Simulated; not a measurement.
# Hg2Ti2O6, r2SCAN: a self-consistent calculation at fixed positions

Program: an electronic-structure code (development build), plane waves with its own PAW datasets. The cell is a known structure type with other elements put in, then strained and with its atoms displaced. It was generated, and needn't be a real material.

## Input

Lengths are in Å, energies in eV and positions fractional. Keys for the starting density, mixing and convergence are left out.

```yaml
crystal:
  lattice:
    - [2.297061, -1.901196, -4.074552]
    - [-0.198138, 2.979376, -4.09234]
    - [3.483401, 1.72108, 4.218]
  atoms:
    - { symbol: Hg, position: [0.352451, 0.337605, 0.013571] }
    - { symbol: Hg, position: [0.656061, 0.661246, 0.97488] }
    - { symbol: Ti, position: [0.157892, 0.144458, 0.467523] }
    - { symbol: Ti, position: [0.830233, 0.837085, 0.523655] }
    - { symbol: O, position: [0.533224, 0.955531, 0.76848] }
    - { symbol: O, position: [0.253046, 0.544156, 0.761991] }
    - { symbol: O, position: [0.987435, 0.251212, 0.769496] }
    - { symbol: O, position: [0.461654, 0.038054, 0.230556] }
    - { symbol: O, position: [0.750925, 0.458552, 0.237793] }
    - { symbol: O, position: [0.02368, 0.742322, 0.22549] }
kpoints:
  mp_grid: { grid: [4, 4, 4], shift: [0.0, 0.5, 0.0] }
magnetization:
  spin_polarized: false
scf:
  occupations: { method: fermi_dirac }
  lower_state_search: "off"
hamiltonian:
  pseudopotentials: { kind: paw }
  xc: r2scan
basis:
  ecutwfc: 500
```

## Result

- Free energy: -36068.2661 eV per cell, -3606.8266 eV per atom (its zero depends on the PAW datasets)
- Energy extrapolated to zero smearing: -36068.2326 eV per cell
- Valence electrons: 100
- k-points at the start of the run: 32
- Spin: not polarised

Electrons near each atom are the smooth valence density's integral over a sphere (radii in Å: Hg 1.40, Ti 1.40, O 0.95). The spheres may overlap, only waves up to 11 Å⁻¹ are summed, and the values aren't ionic charges.

| Atom | Electrons |
|---|---|
| Hg 1 | 19.74 |
| Hg 2 | 19.66 |
| Ti 3 | 11.09 |
| Ti 4 | 11.09 |
| O 5 | 5.81 |
| O 6 | 5.83 |
| O 7 | 5.84 |
| O 8 | 5.76 |
| O 9 | 5.83 |
| O 10 | 5.83 |

Long-wave Fourier components of the smooth valence density, as its integral over the cell times exp(-iG·r), in electrons:

| h k l | d, Å | Re | Im |
|---|---|---|---|
| 0 0 1 | 4.903 | 17.4 | 0.69 |
| 1 0 0 | 4.382 | -8.76 | 0.28 |
| 0 1 0 | 4.370 | -6.52 | 0.83 |
| 1 1 -1 | 4.113 | -6.86 | 1.58 |
| 0 1 -1 | 3.953 | -24.0 | 0.22 |
| 1 0 -1 | 3.910 | -26.6 | 0.84 |
| 1 1 0 | 3.634 | -24.1 | -0.81 |
| 1 0 1 | 2.864 | -19.3 | -0.90 |
| 0 1 1 | 2.841 | -20.0 | -1.12 |
| 1 1 -2 | 2.821 | -19.4 | 1.38 |
| 1 -1 0 | 2.740 | 25.4 | -0.88 |
| 1 2 -1 | 2.520 | 21.7 | 0.46 |
| 2 1 -1 | 2.513 | 23.7 | -0.02 |
| 0 1 -2 | 2.509 | -4.32 | 0.29 |

This state isn't known to be the ground state.
